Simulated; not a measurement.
# HGeSrGa, r2SCAN: a self-consistent calculation at fixed positions

Program: an electronic-structure code (development build), plane waves with its own PAW datasets. The cell is strained, with displaced atoms. It was generated, and needn't be a real material.

## Input

Lengths are in Å, energies in eV and positions fractional. Keys for the starting density, mixing and convergence are left out.

```yaml
crystal:
  lattice:
    - [2.129604, 3.694523, 0.004589]
    - [-2.186553, 3.727403, 0.020965]
    - [-0.019345, 0.017429, 5.011257]
  atoms:
    - { symbol: H, position: [0.671174, 0.648433, 0.92184] }
    - { symbol: Ge, position: [0.341792, 0.330951, 0.434754] }
    - { symbol: Sr, position: [0.990125, 0.998079, 0.981507] }
    - { symbol: Ga, position: [0.673793, 0.673604, 0.55022] }
kpoints:
  mp_grid: { grid: [5, 5, 4], shift: [0.0, 0.5, 0.5] }
magnetization:
  spin_polarized: false
scf:
  occupations: { method: fermi_dirac, width: 0.0259 }
  lower_state_search: "off"
hamiltonian:
  pseudopotentials: { kind: paw }
  xc: r2scan
basis:
  ecutwfc: 500
```

## Result

- Free energy: -11666.5016 eV per cell, -2916.6254 eV per atom (its zero depends on the PAW datasets)
- Energy extrapolated to zero smearing: -11666.5016 eV per cell
- Valence electrons: 38
- k-points at the start of the run: 50
- Spin: not polarised

Electrons near each atom are the smooth valence density's integral over a sphere (radii in Å: H 0.66, Ge 1.40, Sr 1.40, Ga 1.40). The spheres may overlap, only waves up to 11 Å⁻¹ are summed, and the values aren't ionic charges.

| Atom | Electrons |
|---|---|
| H 1 | 0.67 |
| Ge 2 | 13.05 |
| Sr 3 | 8.02 |
| Ga 4 | 12.15 |

Long-wave Fourier components of the smooth valence density, as the integral over the cell of the density times exp(-iG·r), in electrons:

| h k l | d, Å | Re | Im |
|---|---|---|---|
| 0 0 1 | 5.011 | -13.8 | -0.10 |
| 0 1 0 | 3.756 | -4.76 | 0.14 |
| 1 1 0 | 3.711 | -5.54 | 1.08 |
| 1 0 0 | 3.706 | -5.30 | 0.89 |
| 0 1 1 | 3.020 | 6.34 | 1.63 |
| 1 1 1 | 2.992 | 19.4 | -0.47 |
| 0 1 -1 | 2.991 | 18.6 | -0.24 |
| 1 0 -1 | 2.984 | 19.1 | -0.55 |
| 1 0 1 | 2.975 | 6.91 | 1.83 |
| 1 1 -1 | 2.972 | 7.29 | -1.62 |
| 0 0 2 | 2.506 | 16.3 | 2.80 |
| 1 2 0 | 2.160 | 18.2 | -0.80 |
| 1 -1 0 | 2.158 | 18.3 | -0.47 |
| 2 1 0 | 2.132 | 17.9 | -1.27 |

This state isn't known to be the ground state.
